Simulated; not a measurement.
# Au18Ge6La6, r2SCAN: a self-consistent calculation at fixed positions

Program: an electronic-structure code (development build), plane waves with its own PAW datasets. The cell is a slab in vacuum. It was generated, and needn't be a real material.

## Input

Lengths are in Å, energies in eV and positions fractional. Keys for the starting density, mixing and convergence are left out.

```yaml
crystal:
  lattice:
    - [6.539055, 0.0, 0.0]
    - [-0.237998, 5.603344, 0.0]
    - [0.0, 0.0, 34.10819462]
  atoms:
    - { symbol: Au, position: [0.492194, 0.463581, 0.34085848] }
    - { symbol: Au, position: [0.517101, 0.407961, 0.51735512] }
    - { symbol: Au, position: [0.518917, 0.32175, 0.70179853] }
    - { symbol: Au, position: [0.998304, 0.458741, 0.33875714] }
    - { symbol: Au, position: [0.010915, 0.421652, 0.52418209] }
    - { symbol: Au, position: [0.052386, 0.335699, 0.70121888] }
    - { symbol: Au, position: [0.023006, 0.473999, 0.24920698] }
    - { symbol: Au, position: [0.013068, 0.413125, 0.42921328] }
    - { symbol: Au, position: [0.045058, 0.382202, 0.6096979] }
    - { symbol: Au, position: [0.469827, 0.489095, 0.25154962] }
    - { symbol: Au, position: [0.518309, 0.405793, 0.42608833] }
    - { symbol: Au, position: [0.534724, 0.334293, 0.61367215] }
    - { symbol: Au, position: [0.247918, 0.784174, 0.38258976] }
    - { symbol: Au, position: [0.275596, 0.713459, 0.56384296] }
    - { symbol: Au, position: [0.267499, 0.658402, 0.75079303] }
    - { symbol: Au, position: [0.736869, 0.132645, 0.29375836] }
    - { symbol: Au, position: [0.780261, 0.11883, 0.47493427] }
    - { symbol: Au, position: [0.786188, 0.020386, 0.65301614] }
    - { symbol: Ge, position: [0.30273, 0.199037, 0.38257001] }
    - { symbol: Ge, position: [0.269483, 0.202239, 0.56791681] }
    - { symbol: Ge, position: [0.31475, 0.106343, 0.74439628] }
    - { symbol: Ge, position: [0.757975, 0.683004, 0.29118472] }
    - { symbol: Ge, position: [0.787724, 0.638935, 0.47126659] }
    - { symbol: Ge, position: [0.793558, 0.625257, 0.6582553] }
    - { symbol: La, position: [0.782674, 0.91121, 0.38666534] }
    - { symbol: La, position: [0.767768, 0.903648, 0.56710359] }
    - { symbol: La, position: [0.778996, 0.820739, 0.74743707] }
    - { symbol: La, position: [0.248245, 0.953983, 0.29654668] }
    - { symbol: La, position: [0.254033, 0.899234, 0.47618373] }
    - { symbol: La, position: [0.28463, 0.873744, 0.65188003] }
kpoints:
  mp_grid: { grid: [3, 3, 1], shift: [0.0, 0.5, 0.0] }
magnetization:
  spin_polarized: false
scf:
  occupations: { method: fermi_dirac }
  lower_state_search: "off"
hamiltonian:
  pseudopotentials: { kind: paw }
  xc: r2scan
efield:
  axis: 3
  dipole_correction: true
basis:
  ecutwfc: 500
```

## Result

- Free energy: -300358.8229 eV per cell, -10011.9608 eV per atom (its zero depends on the PAW datasets)
- Energy extrapolated to zero smearing: -300358.5277 eV per cell
- Valence electrons: 492
- k-points at the start of the run: 5
- Spin: not polarised

Electrons near each atom are the smooth valence density's integral over a sphere (radii in Å: Au 1.40, Ge 1.40, La 1.40). The spheres may overlap, only waves up to 11 Å⁻¹ are summed, and the values aren't ionic charges.

| Atom | Electrons |
|---|---|
| Au 1 | 17.95 |
| Au 2 | 17.88 |
| Au 3 | 17.93 |
| Au 4 | 17.86 |
| Au 5 | 17.95 |
| Au 6 | 17.82 |
| Au 7 | 17.77 |
| Au 8 | 17.92 |
| Au 9 | 17.97 |
| Au 10 | 17.78 |
| Au 11 | 17.96 |
| Au 12 | 17.93 |
| Au 13 | 18.03 |
| Au 14 | 17.95 |
| Au 15 | 17.83 |
| Au 16 | 17.86 |
| Au 17 | 17.94 |
| Au 18 | 18.09 |
| Ge 19 | 13.47 |
| Ge 20 | 13.34 |
| Ge 21 | 13.09 |
| Ge 22 | 13.06 |
| Ge 23 | 13.13 |
| Ge 24 | 13.23 |
| La 25 | 8.08 |
| La 26 | 8.07 |
| La 27 | 8.05 |
| La 28 | 8.04 |
| La 29 | 8.04 |
| La 30 | 8.07 |

Long-wave Fourier components of the smooth valence density, as its integral over the cell times exp(-iG·r), in electrons:

| h k l | d, Å | Re | Im |
|---|---|---|---|
| 0 0 1 | 34.108 | -285 | -1.95 |
| 0 0 2 | 17.054 | -39.5 | 1.47 |
| 0 0 3 | 11.369 | 90.1 | 1.59 |
| 0 0 4 | 8.527 | 31.9 | -2.81 |
| 0 0 5 | 6.822 | -38.7 | -0.36 |
| 1 0 0 | 6.533 | -0.98 | -9.60 |
| 1 0 1 | 6.417 | 16.2 | -2.97 |
| 1 0 -1 | 6.417 | -23.3 | 0.23 |
| 1 0 2 | 6.101 | 12.0 | 2.21 |
| 1 0 -2 | 6.101 | 4.37 | 11.4 |
| 0 0 6 | 5.685 | -36.5 | 2.49 |
| 1 0 3 | 5.665 | -23.9 | 12.0 |
| 1 0 -3 | 5.665 | 17.1 | 1.09 |
| 0 1 0 | 5.603 | -95.0 | -53.7 |

This state isn't known to be the ground state.
